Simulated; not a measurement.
# C2Rb2Pd, r2SCAN: a self-consistent calculation at fixed positions

Program: an electronic-structure code (development build), plane waves with its own PAW datasets. The cell matches entry 1526412 of the Crystallography Open Database, at 1.044 times its volume per atom.

## Input

Lengths are in Å, energies in eV and positions fractional. Keys for the starting density, mixing and convergence are left out.

```yaml
crystal:
  lattice:
    - [2.717484, 4.706819, 0.0]
    - [-2.717484, 4.706819, 0.0]
    - [0.0, 0.0, 5.364674]
  atoms:
    - { symbol: C, position: [0.0, 0.0, 0.3809] }
    - { symbol: C, position: [0.0, 0.0, 0.6191] }
    - { symbol: Rb, position: [0.3333, 0.3334, 0.2775] }
    - { symbol: Rb, position: [0.6667, 0.6666, 0.7225] }
    - { symbol: Pd, position: [0.0, 0.0, 0.0] }
kpoints:
  mp_grid: { grid: [4, 4, 4], shift: [0.0, 0.0, 0.5] }
magnetization:
  spin_polarized: false
scf:
  occupations: { method: fermi_dirac }
  lower_state_search: "off"
hamiltonian:
  pseudopotentials: { kind: paw }
  xc: r2scan
basis:
  ecutwfc: 500
```

## Result

- Free energy: -14045.2531 eV per cell, -2809.0506 eV per atom (its zero depends on the PAW datasets)
- Energy extrapolated to zero smearing: -14045.2531 eV per cell
- Valence electrons: 44
- k-points at the start of the run: 20
- Spin: not polarised

Electrons near each atom are the smooth valence density's integral over a sphere (radii in Å: C 1.06, Rb 1.40, Pd 1.40). The spheres may overlap, only waves up to 11 Å⁻¹ are summed, and the values aren't ionic charges.

| Atom | Electrons |
|---|---|
| C 1 | 4.21 |
| C 2 | 4.21 |
| Rb 3 | 7.47 |
| Rb 4 | 7.47 |
| Pd 5 | 17.50 |

Long-wave Fourier components of the smooth valence density, as its integral over the cell times exp(-iG·r), in electrons:

| h k l | d, Å | Re | Im |
|---|---|---|---|
| 0 0 1 | 5.365 | 8.30 | 0.00 |
| 0 1 0 | 4.707 | 15.4 | 0.00 |
| 1 1 0 | 4.707 | 15.5 | 0.00 |
| 1 0 0 | 4.707 | 15.5 | 0.00 |
| 0 1 1 | 3.538 | 1.34 | 0.00 |
| 0 1 -1 | 3.538 | 18.5 | 0.00 |
| 1 0 1 | 3.538 | 1.34 | 0.00 |
| 1 0 -1 | 3.538 | 18.5 | 0.00 |
| 1 1 1 | 3.538 | 18.5 | 0.00 |
| 1 1 -1 | 3.538 | 1.34 | 0.00 |
| 1 -1 0 | 2.717 | 21.9 | 0.00 |
| 1 2 0 | 2.717 | 21.9 | 0.00 |
| 2 1 0 | 2.717 | 21.9 | 0.00 |
| 0 0 2 | 2.682 | 4.27 | 0.00 |

This state isn't known to be the ground state.
